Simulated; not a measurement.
# InCe3N, PBE: a self-consistent calculation at fixed positions

Program: an electronic-structure code (development build), plane waves with its own PAW datasets. The cell is a known structure type with other elements put in, then strained and with its atoms displaced. It was generated, and needn't be a real material.

## Input

Lengths are in Å, energies in eV and positions fractional. Keys for the starting density, mixing and convergence are left out.

```yaml
crystal:
  lattice:
    - [4.778058, 0.01444, -0.015751]
    - [0.01444, 4.754763, -0.027708]
    - [-0.015751, -0.027708, 4.886154]
  atoms:
    - { symbol: In, position: [0.991421, 0.969598, 0.019049] }
    - { symbol: Ce, position: [0.479762, 0.548439, 0.008838] }
    - { symbol: Ce, position: [0.981303, 0.506601, 0.566145] }
    - { symbol: Ce, position: [0.478258, 0.988447, 0.5258] }
    - { symbol: "N", position: [0.460304, 0.483616, 0.545611] }
kpoints:
  mp_grid: { grid: [4, 4, 4], shift: [0.0, 0.0, 0.5] }
magnetization:
  spin_polarized: false
scf:
  occupations: { method: fermi_dirac }
  lower_state_search: "off"
hamiltonian:
  pseudopotentials: { kind: paw }
  xc: pbe
basis:
  ecutwfc: 420
```

## Result

- Free energy: -25712.0843 eV per cell, -5142.4169 eV per atom (its zero depends on the PAW datasets)
- Energy extrapolated to zero smearing: -25711.8773 eV per cell
- Valence electrons: 54
- k-points at the start of the run: 32
- Spin: not polarised

Electrons near each atom are the smooth valence density's integral over a sphere (radii in Å: In 1.40, Ce 1.40, N 1.02). The spheres may overlap, only waves up to 11 Å⁻¹ are summed, and the values aren't ionic charges.

| Atom | Electrons |
|---|---|
| In 1 | 11.64 |
| Ce 2 | 9.57 |
| Ce 3 | 9.57 |
| Ce 4 | 9.55 |
| N 5 | 4.96 |

Long-wave Fourier components of the smooth valence density, as its integral over the cell times exp(-iG·r), in electrons:

| h k l | d, Å | Re | Im |
|---|---|---|---|
| 0 0 1 | 4.886 | -1.21 | 4.19 |
| 1 0 0 | 4.778 | -1.83 | -1.70 |
| 0 1 0 | 4.755 | -1.83 | 4.86 |
| 0 1 -1 | 3.427 | 5.94 | 6.15 |
| 1 0 -1 | 3.427 | 6.63 | 1.22 |
| 1 0 1 | 3.405 | 6.90 | 0.37 |
| 0 1 1 | 3.388 | 6.36 | -0.12 |
| 1 1 0 | 3.380 | 6.22 | 0.80 |
| 1 -1 0 | 3.360 | 6.09 | 0.48 |
| 1 1 -1 | 2.797 | 15.2 | 3.43 |
| 1 -1 1 | 2.773 | 14.9 | -1.27 |
| 1 -1 -1 | 2.764 | 14.6 | 3.32 |
| 1 1 1 | 2.764 | 15.1 | -1.33 |
| 0 0 2 | 2.443 | 16.0 | -6.49 |

This state isn't known to be the ground state.
